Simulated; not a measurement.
# B4Mg2Mo, PBE: a self-consistent calculation at fixed positions

Program: an electronic-structure code (development build), plane waves with its own PAW datasets. The cell is a known structure type with other elements put in, then strained and with its atoms displaced. It was generated, and needn't be a real material.

## Input

Lengths are in Å, energies in eV and positions fractional. Keys for the starting density, mixing and convergence are left out.

```yaml
crystal:
  lattice:
    - [0.001533, -0.003079, 3.18545]
    - [3.33575, 0.000731, 0.001607]
    - [1.668593, 6.773156, -1.598474]
  atoms:
    - { symbol: B, position: [0.949161, 0.552257, 0.900679] }
    - { symbol: B, position: [0.063862, 0.47908, 0.108142] }
    - { symbol: B, position: [0.382865, 0.590711, 0.737768] }
    - { symbol: B, position: [0.630316, 0.37102, 0.244457] }
    - { symbol: Mg, position: [0.183229, 0.822981, 0.37766] }
    - { symbol: Mg, position: [0.829328, 0.201611, 0.63905] }
    - { symbol: Mo, position: [0.506103, 0.028427, 0.018091] }
kpoints:
  mp_grid: { grid: [6, 6, 3], shift: [0.5, 0.0, 0.0] }
magnetization:
  spin_polarized: false
scf:
  occupations: { method: fermi_dirac }
  lower_state_search: "off"
hamiltonian:
  pseudopotentials: { kind: paw }
  xc: pbe
basis:
  ecutwfc: 420
```

## Result

- Free energy: -9426.3794 eV per cell, -1346.6256 eV per atom (its zero depends on the PAW datasets)
- Energy extrapolated to zero smearing: -9426.3499 eV per cell
- Valence electrons: 46
- k-points at the start of the run: 54
- Spin: not polarised

Electrons near each atom are the smooth valence density's integral over a sphere (radii in Å: B 1.15, Mg 1.40, Mo 1.40). The spheres may overlap, only waves up to 11 Å⁻¹ are summed, and the values aren't ionic charges.

| Atom | Electrons |
|---|---|
| B 1 | 3.57 |
| B 2 | 3.71 |
| B 3 | 2.91 |
| B 4 | 3.13 |
| Mg 5 | 9.33 |
| Mg 6 | 9.38 |
| Mo 7 | 13.00 |

Long-wave Fourier components of the smooth valence density, as its integral over the cell times exp(-iG·r), in electrons:

| h k l | d, Å | Re | Im |
|---|---|---|---|
| 0 0 1 | 6.771 | 3.75 | -0.87 |
| 0 0 2 | 3.386 | 4.83 | -2.29 |
| 0 1 1 | 3.239 | 9.40 | -3.25 |
| 0 1 0 | 3.239 | 8.12 | -1.96 |
| 1 0 -1 | 3.102 | -1.99 | -0.38 |
| 1 0 0 | 3.099 | -0.88 | 0.03 |
| 0 1 2 | 2.683 | -5.73 | 0.29 |
| 0 1 -1 | 2.682 | -5.78 | 0.07 |
| 1 0 -2 | 2.605 | -15.6 | -2.33 |
| 1 0 1 | 2.600 | -16.2 | 2.13 |
| 1 1 0 | 2.305 | 6.90 | 0.19 |
| 1 -1 -1 | 2.303 | 6.95 | -0.86 |
| 0 0 3 | 2.257 | 14.1 | -3.19 |
| 1 1 -1 | 2.183 | -15.3 | 1.29 |

This state isn't known to be the ground state.
